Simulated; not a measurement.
# Rh4Tb2, PBE: a self-consistent calculation at fixed positions

Program: an electronic-structure code (development build), plane waves with its own PAW datasets. The cell is a known structure type with other elements put in, at an estimated volume. It was generated, and needn't be a real material.

## Input

Lengths are in Å, energies in eV and positions fractional. Keys for the starting density, mixing and convergence are left out.

```yaml
crystal:
  lattice:
    - [0.0, 3.835471, 3.835471]
    - [3.835471, 0.0, 3.835471]
    - [3.835471, 3.835471, 0.0]
  atoms:
    - { symbol: Rh, position: [0.625, 0.625, 0.625], spin: 1.0 }
    - { symbol: Rh, position: [0.125, 0.625, 0.625], spin: 1.0 }
    - { symbol: Rh, position: [0.625, 0.625, 0.125], spin: 1.0 }
    - { symbol: Rh, position: [0.625, 0.125, 0.625], spin: 1.0 }
    - { symbol: Tb, position: [0.0, 0.0, 0.0], spin: -6.0 }
    - { symbol: Tb, position: [0.25, 0.25, 0.25], spin: -6.0 }
kpoints:
  mp_grid: { grid: [4, 4, 4], shift: [0.0, 0.0, 0.0] }
magnetization:
  spin_polarized: true
scf:
  occupations: { method: fermi_dirac, width: 0.0597 }
hamiltonian:
  pseudopotentials: { kind: paw }
  xc: pbe
basis:
  ecutwfc: 420
```

## Result

- Free energy: -45503.0686 eV per cell, -7583.8448 eV per atom (its zero depends on the PAW datasets)
- Energy extrapolated to zero smearing: -45503.0084 eV per cell
- Valence electrons: 106
- k-points at the start of the run: 8
- Spin: collinear
- Total spin moment of the cell: about -12.0 μB

Electrons near each atom are the smooth valence density's integral over a sphere (radii in Å: Rh 1.40, Tb 1.40). The spheres may overlap, only waves up to 11 Å⁻¹ are summed, and the values aren't ionic charges. The spin moments are the program's own, from other spheres that don't overlap.

| Atom | Electrons | Spin moment, μB |
|---|---|---|
| Rh 1 | 16.26 | 0.00 |
| Rh 2 | 16.26 | 0.00 |
| Rh 3 | 16.26 | 0.00 |
| Rh 4 | 16.26 | 0.00 |
| Tb 5 | 16.77 | -5.91 |
| Tb 6 | 16.77 | -5.91 |

Long-wave Fourier components of the smooth valence density, as its integral over the cell times exp(-iG·r), in electrons:

| h k l | d, Å | Re | Im |
|---|---|---|---|
| 0 0 1 | 4.429 | -4.68 | 4.68 |
| 0 1 0 | 4.429 | -4.68 | 4.68 |
| 1 0 0 | 4.429 | -4.68 | 4.68 |
| 1 1 1 | 4.429 | -4.68 | -4.68 |
| 1 2 1 | 2.712 | 21.0 | 0.00 |
| 2 1 1 | 2.712 | 21.0 | 0.00 |
| 0 1 -1 | 2.712 | 21.0 | 0.00 |
| 1 0 -1 | 2.712 | 21.0 | 0.00 |
| 1 1 2 | 2.712 | 21.0 | 0.00 |
| 1 -1 0 | 2.712 | 21.0 | 0.00 |
| 0 1 2 | 2.313 | 20.6 | 20.6 |
| 0 2 1 | 2.313 | 20.6 | 20.6 |
| 1 0 2 | 2.313 | 20.6 | 20.6 |
| 1 1 -1 | 2.313 | 20.6 | -20.6 |

This state isn't known to be the ground state. An open f shell has many self-consistent states, and a run often ends in a higher one.
